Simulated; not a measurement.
# Pd2NdSi2, a composed functional: a self-consistent calculation at fixed positions

Program: an electronic-structure code (development build), plane waves with its own PAW datasets. The cell is strained, with displaced atoms. It was generated, and needn't be a real material.

## Input

Lengths are in Å, energies in eV and positions fractional. Keys for the starting density, mixing and convergence are left out.

```yaml
crystal:
  lattice:
    - [-0.00267, 4.210477, -0.042287]
    - [4.158385, -0.00267, 0.011659]
    - [2.064139, 2.153661, -4.90099]
  atoms:
    - { symbol: Pd, position: [0.797108, 0.245986, 0.462068] }
    - { symbol: Pd, position: [0.215928, 0.717223, 0.547058] }
    - { symbol: Nd, position: [0.015028, 0.03845, 0.981757] }
    - { symbol: Si, position: [0.430196, 0.316658, 0.326481] }
    - { symbol: Si, position: [0.655962, 0.663234, 0.710694] }
kpoints:
  mp_grid: { grid: [5, 5, 4], shift: [0.5, 0.0, 0.0] }
magnetization:
  spin_polarized: false
scf:
  occupations: { method: fermi_dirac }
  lower_state_search: "off"
hamiltonian:
  pseudopotentials: { kind: paw }
  xc: { exchange: pbe, correlation: pbe }
basis:
  ecutwfc: 420
```

## Result

- Free energy: -22548.3033 eV per cell, -4509.6607 eV per atom (its zero depends on the PAW datasets)
- Energy extrapolated to zero smearing: -22547.9970 eV per cell
- Valence electrons: 58
- k-points at the start of the run: 51
- Spin: not polarised

Electrons near each atom are the smooth valence density's integral over a sphere (radii in Å: Pd 1.40, Nd 1.40, Si 1.40). The spheres may overlap, only waves up to 11 Å⁻¹ are summed, and the values aren't ionic charges.

| Atom | Electrons |
|---|---|
| Pd 1 | 18.00 |
| Pd 2 | 17.90 |
| Nd 3 | 11.56 |
| Si 4 | 4.50 |
| Si 5 | 4.01 |

Long-wave Fourier components of the smooth valence density, as its integral over the cell times exp(-iG·r), in electrons:

| h k l | d, Å | Re | Im |
|---|---|---|---|
| 0 0 1 | 4.885 | -20.8 | 2.22 |
| 1 0 1 | 3.895 | 7.79 | 0.66 |
| 1 0 0 | 3.838 | 12.6 | -0.31 |
| 0 1 0 | 3.834 | 4.06 | -2.46 |
| 0 1 1 | 3.818 | 1.13 | -1.37 |
| 1 -1 0 | 2.960 | -14.4 | 3.80 |
| 1 1 1 | 2.957 | -14.8 | -3.21 |
| 1 0 2 | 2.601 | 0.74 | 0.62 |
| 0 1 -1 | 2.571 | 13.1 | -0.56 |
| 0 1 2 | 2.557 | 14.9 | 0.24 |
| 1 -1 1 | 2.552 | 23.9 | -1.91 |
| 1 0 -1 | 2.551 | -3.95 | -1.16 |
| 1 1 2 | 2.541 | 24.2 | 0.14 |
| 1 1 0 | 2.518 | 23.1 | -0.12 |

This state isn't known to be the ground state.
